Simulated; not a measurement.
# Ca2Sb2Cu2, PBE: a self-consistent calculation at fixed positions

Program: an electronic-structure code (development build), plane waves with its own PAW datasets. The cell matches entry 1540131 of the Crystallography Open Database, at 1.004 times its volume per atom.

## Input

Lengths are in Å, energies in eV and positions fractional. Keys for the starting density, mixing and convergence are left out.

```yaml
crystal:
  lattice:
    - [4.457053, 0.0, 0.0]
    - [-2.228527, 3.859922, 0.0]
    - [0.0, 0.0, 8.157079]
  atoms:
    - { symbol: Ca, position: [0.0, 0.0, 0.0] }
    - { symbol: Ca, position: [0.0, 0.0, 0.5] }
    - { symbol: Sb, position: [0.3333, 0.6667, 0.75] }
    - { symbol: Sb, position: [0.6666, 0.3333, 0.25] }
    - { symbol: Cu, position: [0.3333, 0.6667, 0.25] }
    - { symbol: Cu, position: [0.6666, 0.3333, 0.75] }
kpoints:
  mp_grid: { grid: [5, 5, 3], shift: [0.0, 0.0, 0.0] }
magnetization:
  spin_polarized: false
scf:
  occupations: { method: fermi_dirac }
  lower_state_search: "off"
hamiltonian:
  pseudopotentials: { kind: paw }
  xc: pbe
basis:
  ecutwfc: 420
```

## Result

- Free energy: -29857.0672 eV per cell, -4976.1779 eV per atom (its zero depends on the PAW datasets)
- Energy extrapolated to zero smearing: -29857.0504 eV per cell
- Valence electrons: 88
- k-points at the start of the run: 18
- Spin: not polarised

Electrons near each atom are the smooth valence density's integral over a sphere (radii in Å: Ca 1.40, Sb 1.40, Cu 1.40). The spheres may overlap, only waves up to 11 Å⁻¹ are summed, and the values aren't ionic charges.

| Atom | Electrons |
|---|---|
| Ca 1 | 8.44 |
| Ca 2 | 8.44 |
| Sb 3 | 13.34 |
| Sb 4 | 13.34 |
| Cu 5 | 18.57 |
| Cu 6 | 18.57 |

Long-wave Fourier components of the smooth valence density, as its integral over the cell times exp(-iG·r), in electrons:

| h k l | d, Å | Re | Im |
|---|---|---|---|
| 0 0 2 | 4.079 | -40.7 | 0.00 |
| 0 1 0 | 3.860 | -13.3 | 0.00 |
| 1 0 0 | 3.860 | -13.4 | -0.01 |
| 1 -1 0 | 3.860 | -13.4 | -0.01 |
| 0 1 1 | 3.489 | 9.49 | 0.00 |
| 0 1 -1 | 3.489 | -9.49 | 0.00 |
| 1 0 1 | 3.489 | -9.49 | 0.00 |
| 1 0 -1 | 3.489 | 9.49 | 0.00 |
| 1 -1 1 | 3.489 | 9.49 | 0.00 |
| 1 -1 -1 | 3.489 | -9.49 | 0.00 |
| 0 1 2 | 2.804 | 33.0 | 0.00 |
| 0 1 -2 | 2.804 | 33.0 | 0.00 |
| 1 0 2 | 2.804 | 33.0 | 0.01 |
| 1 0 -2 | 2.804 | 33.0 | 0.01 |

This state isn't known to be the ground state.
